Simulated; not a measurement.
# Ag4Yb, PBE: a self-consistent calculation at fixed positions

Program: an electronic-structure code (development build), plane waves with its own PAW datasets. The cell is a known structure type with other elements put in, then strained and with its atoms displaced. It was generated, and needn't be a real material.

## Input

Lengths are in Å, energies in eV and positions fractional. Keys for the starting density, mixing and convergence are left out.

```yaml
crystal:
  lattice:
    - [0.016315, -0.091288, 4.078248]
    - [3.518421, -3.324913, 2.126056]
    - [3.510337, 3.333145, -2.099694]
  atoms:
    - { symbol: Ag, position: [0.390449, 0.798012, 0.59363] }
    - { symbol: Ag, position: [0.21639, 0.391143, 0.797569] }
    - { symbol: Ag, position: [0.606127, 0.187926, 0.392675] }
    - { symbol: Ag, position: [0.814949, 0.597509, 0.20037] }
    - { symbol: Yb, position: [0.97615, 0.996823, 0.991343] }
kpoints:
  mp_grid: { grid: [5, 4, 4], shift: [0.5, 0.0, 0.5] }
magnetization:
  spin_polarized: true
scf:
  occupations: { method: fermi_dirac, width: 0.06 }
hamiltonian:
  pseudopotentials: { kind: paw }
  xc: pbe
basis:
  ecutwfc: 420
```

## Result

- Free energy: -44157.8510 eV per cell, -8831.5702 eV per atom (its zero depends on the PAW datasets)
- Energy extrapolated to zero smearing: -44157.8195 eV per cell
- Valence electrons: 100
- k-points at the start of the run: 40
- Spin: collinear, with every site's spin moment under 0.01 μB

Electrons near each atom are the smooth valence density's integral over a sphere (radii in Å: Ag 1.40, Yb 1.40). The spheres may overlap, only waves up to 11 Å⁻¹ are summed, and the values aren't ionic charges.

| Atom | Electrons |
|---|---|
| Ag 1 | 18.11 |
| Ag 2 | 18.11 |
| Ag 3 | 18.12 |
| Ag 4 | 18.11 |
| Yb 5 | 22.17 |

Long-wave Fourier components of the smooth valence density, as its integral over the cell times exp(-iG·r), in electrons:

| h k l | d, Å | Re | Im |
|---|---|---|---|
| 0 0 1 | 4.803 | 3.97 | 0.04 |
| 0 1 0 | 4.790 | 5.53 | -0.03 |
| 1 1 0 | 3.537 | 3.87 | 4.98 |
| 1 1 -1 | 3.534 | 3.23 | 1.20 |
| 0 1 1 | 3.514 | 4.10 | -0.29 |
| 1 0 -1 | 3.514 | 2.29 | 3.87 |
| 1 0 0 | 3.394 | 4.30 | 1.58 |
| 0 1 -1 | 3.281 | 2.88 | -1.23 |
| 1 2 0 | 2.498 | 57.3 | 4.29 |
| 1 0 -2 | 2.485 | 5.28 | 1.92 |
| 1 2 -1 | 2.452 | 4.10 | 0.73 |
| 1 1 1 | 2.451 | 3.44 | 4.77 |
| 1 1 -2 | 2.447 | 56.5 | -1.39 |
| 1 -1 -1 | 2.432 | 55.8 | -3.47 |

This state isn't known to be the ground state.
